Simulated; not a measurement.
# Pt3Zn, revPBE: a self-consistent calculation at fixed positions

Program: an electronic-structure code (development build), plane waves with its own PAW datasets. The cell is a known structure type with other elements put in, at an estimated volume, with no exact symmetry. It was generated, and needn't be a real material.

## Input

Lengths are in Å, energies in eV and positions fractional. Keys for the starting density, mixing and convergence are left out.

```yaml
crystal:
  lattice:
    - [3.99481825, 0.02066622, 0.00789907]
    - [0.02066622, 4.01187193, -0.03109825]
    - [0.00789907, -0.03109825, 4.00776334]
  atoms:
    - { symbol: Pt, position: [0.992752, 0.467279, 0.513888] }
    - { symbol: Pt, position: [0.521283, 0.997676, 0.505365] }
    - { symbol: Pt, position: [0.497661, 0.48867, 0.975921] }
    - { symbol: Zn, position: [0.015164, 0.014853, 0.019147] }
kpoints:
  mp_grid: { grid: [5, 5, 5], shift: [0.0, 0.0, 0.0] }
magnetization:
  spin_polarized: false
scf:
  occupations: { method: fermi_dirac }
  lower_state_search: "off"
hamiltonian:
  pseudopotentials: { kind: paw }
  xc: revpbe
basis:
  ecutwfc: 420
```

## Result

- Free energy: -40922.3830 eV per cell, -10230.5957 eV per atom (its zero depends on the PAW datasets)
- Energy extrapolated to zero smearing: -40922.3146 eV per cell
- Valence electrons: 66
- k-points at the start of the run: 63
- Spin: not polarised

Electrons near each atom are the smooth valence density's integral over a sphere (radii in Å: Pt 1.40, Zn 1.40). The spheres may overlap, only waves up to 11 Å⁻¹ are summed, and the values aren't ionic charges.

| Atom | Electrons |
|---|---|
| Pt 1 | 16.96 |
| Pt 2 | 16.91 |
| Pt 3 | 16.92 |
| Zn 4 | 11.24 |

Long-wave Fourier components of the smooth valence density, as its integral over the cell times exp(-iG·r), in electrons:

| h k l | d, Å | Re | Im |
|---|---|---|---|
| 0 1 0 | 4.011 | -3.50 | -4.40 |
| 0 0 1 | 4.007 | -3.94 | 2.48 |
| 1 0 0 | 3.995 | -3.70 | 1.28 |
| 0 1 -1 | 2.857 | -2.56 | 3.54 |
| 1 1 0 | 2.845 | -1.93 | -1.99 |
| 1 0 1 | 2.835 | -2.30 | -4.74 |
| 1 0 -1 | 2.823 | -1.97 | -0.78 |
| 1 -1 0 | 2.816 | -1.86 | 2.55 |
| 0 1 1 | 2.813 | -2.08 | -2.58 |
| 1 1 -1 | 2.329 | 30.8 | 0.97 |
| 1 -1 1 | 2.319 | 30.7 | -3.53 |
| 1 1 1 | 2.311 | 30.3 | -0.20 |
| 1 -1 -1 | 2.289 | 30.4 | -2.26 |
| 0 2 0 | 2.006 | 24.9 | 2.45 |

This state isn't known to be the ground state.
